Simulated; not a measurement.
# AgCd2, r2SCAN: a self-consistent calculation at fixed positions

Program: an electronic-structure code (development build), plane waves with its own PAW datasets. The cell is a crystal's, with a point defect. It was generated, and needn't be a real material.

## Input

Lengths are in Å, energies in eV and positions fractional. Keys for the starting density, mixing and convergence are left out.

```yaml
crystal:
  lattice:
    - [-0.012281, 3.366651, 3.35062]
    - [3.354193, -0.057537, 3.395876]
    - [3.321238, 3.378952, -0.024582]
  atoms:
    - { symbol: Ag, position: [0.983015, 0.019315, 0.982564] }
    - { symbol: Cd, position: [0.261355, 0.241766, 0.241685] }
    - { symbol: Cd, position: [0.755309, 0.749905, 0.743018] }
kpoints:
  mp_grid: { grid: [5, 5, 5], shift: [0.0, 0.5, 0.0] }
magnetization:
  spin_polarized: false
scf:
  occupations: { method: fermi_dirac }
  lower_state_search: "off"
hamiltonian:
  pseudopotentials: { kind: paw }
  xc: r2scan
basis:
  ecutwfc: 500
```

## Result

- Free energy: -24140.0178 eV per cell, -8046.6726 eV per atom (its zero depends on the PAW datasets)
- Energy extrapolated to zero smearing: -24139.9964 eV per cell
- Valence electrons: 59
- k-points at the start of the run: 63
- Spin: not polarised

Electrons near each atom are the smooth valence density's integral over a sphere (radii in Å: Ag 1.40, Cd 1.40). The spheres may overlap, only waves up to 11 Å⁻¹ are summed, and the values aren't ionic charges.

| Atom | Electrons |
|---|---|
| Ag 1 | 18.07 |
| Cd 2 | 18.65 |
| Cd 3 | 18.65 |

Long-wave Fourier components of the smooth valence density, as its integral over the cell times exp(-iG·r), in electrons:

| h k l | d, Å | Re | Im |
|---|---|---|---|
| 0 1 0 | 3.951 | 15.5 | -1.78 |
| 0 0 1 | 3.900 | 14.8 | 1.62 |
| 1 0 0 | 3.882 | 14.0 | 1.61 |
| 1 1 1 | 3.863 | 14.3 | 1.39 |
| 1 0 1 | 3.401 | -15.6 | 3.09 |
| 1 1 0 | 3.385 | -15.2 | 0.56 |
| 0 1 1 | 3.344 | -15.1 | -2.30 |
| 0 1 -1 | 2.424 | 32.9 | -2.90 |
| 1 -1 0 | 2.400 | 32.5 | 0.58 |
| 1 2 1 | 2.386 | 32.7 | 0.80 |
| 2 1 1 | 2.375 | 32.4 | 1.38 |
| 1 0 -1 | 2.372 | 32.4 | -2.26 |
| 1 1 2 | 2.369 | 32.2 | 3.63 |
| 1 -1 1 | 2.067 | 7.42 | 2.92 |

This state isn't known to be the ground state.
